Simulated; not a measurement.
# Rb3Cl6Sc, PBE: a self-consistent calculation at fixed positions

Program: an electronic-structure code (development build), plane waves with its own PAW datasets. The cell matches entry 7700433 of the Crystallography Open Database, at 1.022 times its volume per atom.

## Input

Lengths are in Å, energies in eV and positions fractional. Keys for the starting density, mixing and convergence are left out.

```yaml
crystal:
  lattice:
    - [0.0, 5.382987, 5.382987]
    - [5.382987, 0.0, 5.382987]
    - [5.382987, 5.382987, 0.0]
  atoms:
    - { symbol: Rb, position: [0.25, 0.25, 0.25] }
    - { symbol: Rb, position: [0.75, 0.75, 0.75] }
    - { symbol: Rb, position: [0.5, 0.5, 0.5] }
    - { symbol: Cl, position: [0.2299, 0.7701, 0.7701] }
    - { symbol: Cl, position: [0.7701, 0.2299, 0.7701] }
    - { symbol: Cl, position: [0.7701, 0.2299, 0.2299] }
    - { symbol: Cl, position: [0.2299, 0.7701, 0.2299] }
    - { symbol: Cl, position: [0.7701, 0.7701, 0.2299] }
    - { symbol: Cl, position: [0.2299, 0.2299, 0.7701] }
    - { symbol: Sc, position: [0.0, 0.0, 0.0] }
kpoints:
  mp_grid: { grid: [3, 3, 3], shift: [0.0, 0.0, 0.0] }
magnetization:
  spin_polarized: false
scf:
  occupations: { method: fermi_dirac }
  lower_state_search: "off"
hamiltonian:
  pseudopotentials: { kind: paw }
  xc: pbe
basis:
  ecutwfc: 420
```

## Result

- Free energy: -18434.9581 eV per cell, -1843.4958 eV per atom (its zero depends on the PAW datasets)
- Energy extrapolated to zero smearing: -18434.9581 eV per cell
- Valence electrons: 80
- k-points at the start of the run: 4
- Spin: not polarised

Electrons near each atom are the smooth valence density's integral over a sphere (radii in Å: Rb 1.40, Cl 1.28, Sc 1.40). The spheres may overlap, only waves up to 11 Å⁻¹ are summed, and the values aren't ionic charges.

| Atom | Electrons |
|---|---|
| Rb 1 | 7.42 |
| Rb 2 | 7.42 |
| Rb 3 | 7.57 |
| Cl 4 | 6.26 |
| Cl 5 | 6.26 |
| Cl 6 | 6.26 |
| Cl 7 | 6.26 |
| Cl 8 | 6.26 |
| Cl 9 | 6.26 |
| Sc 10 | 9.62 |

Long-wave Fourier components of the smooth valence density, as its integral over the cell times exp(-iG·r), in electrons:

| h k l | d, Å | Re | Im |
|---|---|---|---|
| 0 0 1 | 6.216 | 6.57 | 0.00 |
| 0 1 0 | 6.216 | 6.57 | 0.00 |
| 1 0 0 | 6.216 | 6.57 | 0.00 |
| 1 1 1 | 6.216 | 6.57 | 0.00 |
| 0 1 1 | 5.383 | 14.1 | 0.00 |
| 1 0 1 | 5.383 | 14.1 | 0.00 |
| 1 1 0 | 5.383 | 14.1 | 0.00 |
| 0 1 -1 | 3.806 | 14.7 | 0.00 |
| 1 0 -1 | 3.806 | 14.7 | 0.00 |
| 1 1 2 | 3.806 | 14.7 | 0.00 |
| 1 2 1 | 3.806 | 14.7 | 0.00 |
| 1 -1 0 | 3.806 | 14.7 | 0.00 |
| 2 1 1 | 3.806 | 14.7 | 0.00 |
| 0 1 2 | 3.246 | 1.05 | 0.00 |

This state isn't known to be the ground state.
